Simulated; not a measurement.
# Sb2Fe2I4O4, a composed functional: a self-consistent calculation at fixed positions

Program: an electronic-structure code (development build), plane waves with its own PAW datasets. The cell is a known structure type with other elements put in, then strained and with its atoms displaced. It was generated, and needn't be a real material.

## Input

Lengths are in Å, energies in eV and positions fractional. Keys for the starting density, mixing and convergence are left out.

```yaml
crystal:
  lattice:
    - [0.003095, 5.99441, 0.005607]
    - [7.200445, -2.993489, 0.005357]
    - [1.589881, -0.00521, -6.461906]
  atoms:
    - { symbol: Sb, position: [0.187817, 0.00335, 0.747859] }
    - { symbol: Sb, position: [0.817202, 0.996708, 0.248014] }
    - { symbol: Fe, position: [0.513033, 0.49947, 0.000738] }
    - { symbol: Fe, position: [0.001303, 0.499263, 0.513209] }
    - { symbol: I, position: [0.747716, 0.396014, 0.806913] }
    - { symbol: I, position: [0.362425, 0.613677, 0.681086] }
    - { symbol: I, position: [0.263832, 0.607335, 0.198204] }
    - { symbol: I, position: [0.645697, 0.401725, 0.326015] }
    - { symbol: O, position: [0.162614, 0.195418, 0.027441] }
    - { symbol: O, position: [0.003467, 0.803361, 0.471163] }
    - { symbol: O, position: [0.818321, 0.789979, 0.985254] }
    - { symbol: O, position: [0.005494, 0.184764, 0.505859] }
kpoints:
  mp_grid: { grid: [3, 3, 3], shift: [0.5, 0.5, 0.5] }
magnetization:
  spin_polarized: false
scf:
  occupations: { method: cold, width: 0.1092 }
  lower_state_search: "off"
hamiltonian:
  pseudopotentials: { kind: paw }
  xc:
    exchange: { pbe: { weight: 1.0, kappa: 0.866, mu: 0.1157 } }
    correlation: pbe
basis:
  ecutwfc: 420
```

## Result

- Free energy: -53549.3070 eV per cell, -4462.4422 eV per atom (its zero depends on the PAW datasets)
- Energy extrapolated to zero smearing: -53549.3041 eV per cell
- Valence electrons: 154
- k-points at the start of the run: 14
- Spin: not polarised

Electrons near each atom are the smooth valence density's integral over a sphere (radii in Å: Sb 1.40, Fe 1.40, I 1.40, O 0.95). The spheres may overlap, only waves up to 11 Å⁻¹ are summed, and the values aren't ionic charges.

| Atom | Electrons |
|---|---|
| Sb 1 | 12.56 |
| Sb 2 | 12.60 |
| Fe 3 | 16.01 |
| Fe 4 | 16.20 |
| I 5 | 15.27 |
| I 6 | 15.19 |
| I 7 | 15.17 |
| I 8 | 15.20 |
| O 9 | 5.37 |
| O 10 | 5.35 |
| O 11 | 5.36 |
| O 12 | 5.36 |

Long-wave Fourier components of the smooth valence density, as its integral over the cell times exp(-iG·r), in electrons:

| h k l | d, Å | Re | Im |
|---|---|---|---|
| 0 1 0 | 6.995 | -43.6 | 1.61 |
| 0 0 1 | 6.464 | -3.10 | -0.01 |
| 1 0 0 | 5.513 | 6.86 | 1.39 |
| 1 -1 0 | 5.507 | 9.28 | -0.86 |
| 0 1 1 | 5.435 | 2.45 | -1.21 |
| 1 -1 -1 | 4.404 | 11.9 | 2.65 |
| 1 0 1 | 4.399 | -12.8 | 2.03 |
| 0 1 -1 | 4.268 | 0.40 | 0.91 |
| 1 0 -1 | 4.016 | -37.0 | 1.75 |
| 1 -1 1 | 4.008 | 42.4 | -3.37 |
| 1 1 0 | 3.683 | 42.2 | -4.19 |
| 1 -2 0 | 3.678 | 39.2 | 2.16 |
| 0 2 0 | 3.498 | 39.7 | -1.70 |
| 1 1 1 | 3.493 | 39.3 | -2.80 |

This state isn't known to be the ground state.
